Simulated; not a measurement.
# S7P2Hg2, PBE: a self-consistent calculation at fixed positions

Program: an electronic-structure code (development build), plane waves with its own PAW datasets. The cell is strained, with displaced atoms. It was generated, and needn't be a real material.

## Input

Lengths are in Å, energies in eV and positions fractional. Keys for the starting density, mixing and convergence are left out.

```yaml
crystal:
  lattice:
    - [0.110686, 5.933209, 0.089933]
    - [5.36584, -2.863203, -0.024871]
    - [1.90677, -0.084944, -7.893781]
  atoms:
    - { symbol: S, position: [0.8094, 0.04586, 0.736318] }
    - { symbol: S, position: [0.723525, 0.942607, 0.228278] }
    - { symbol: S, position: [0.604429, 0.503778, 0.627802] }
    - { symbol: S, position: [0.103738, 0.497345, 0.33525] }
    - { symbol: P, position: [0.951055, 0.826977, 0.686489] }
    - { symbol: P, position: [0.053002, 0.156255, 0.308285] }
    - { symbol: Hg, position: [0.212688, 0.422212, 0.810812] }
    - { symbol: Hg, position: [0.784261, 0.547955, 0.20526] }
    - { symbol: S, position: [0.125463, 0.73664, 0.894596] }
    - { symbol: S, position: [0.387843, 0.248896, 0.086353] }
    - { symbol: S, position: [0.223015, 0.013814, 0.499269] }
kpoints:
  mp_grid: { grid: [4, 4, 3], shift: [0.5, 0.5, 0.5] }
magnetization:
  spin_polarized: false
scf:
  occupations: { method: fermi_dirac }
  lower_state_search: "off"
hamiltonian:
  pseudopotentials: { kind: paw }
  xc: pbe
basis:
  ecutwfc: 420
```

## Result

- Free energy: -35452.9457 eV per cell, -3222.9951 eV per atom (its zero depends on the PAW datasets)
- Energy extrapolated to zero smearing: -35452.9455 eV per cell
- Valence electrons: 92
- k-points at the start of the run: 24
- Spin: not polarised

Electrons near each atom are the smooth valence density's integral over a sphere (radii in Å: S 1.32, P 1.39, Hg 1.40). The spheres may overlap, only waves up to 11 Å⁻¹ are summed, and the values aren't ionic charges.

| Atom | Electrons |
|---|---|
| S 1 | 5.46 |
| S 2 | 5.41 |
| S 3 | 5.24 |
| S 4 | 5.57 |
| P 5 | 5.59 |
| P 6 | 5.31 |
| Hg 7 | 18.59 |
| Hg 8 | 18.65 |
| S 9 | 5.44 |
| S 10 | 5.16 |
| S 11 | 5.65 |

Long-wave Fourier components of the smooth valence density, as the integral over the cell of the density times exp(-iG·r), in electrons:

| h k l | d, Å | Re | Im |
|---|---|---|---|
| 0 0 1 | 7.898 | 6.20 | -0.77 |
| 0 1 0 | 5.271 | -23.8 | -2.83 |
| 1 0 0 | 5.266 | 15.3 | -1.73 |
| 1 -1 0 | 5.073 | 12.6 | -2.29 |
| 0 1 1 | 4.946 | -5.68 | 0.43 |
| 1 0 1 | 4.573 | 23.7 | -1.85 |
| 1 -1 -1 | 4.563 | 20.4 | -2.44 |
| 1 0 -1 | 4.212 | -23.9 | -2.85 |
| 1 -1 1 | 4.024 | -22.6 | 4.47 |
| 0 1 -1 | 3.979 | -13.7 | -2.91 |
| 0 0 2 | 3.949 | -29.9 | 0.51 |
| 0 1 2 | 3.584 | 21.0 | -2.52 |
| 1 -1 -2 | 3.347 | 16.1 | -2.11 |
| 1 0 2 | 3.304 | 12.8 | -1.72 |

This state isn't known to be the ground state.
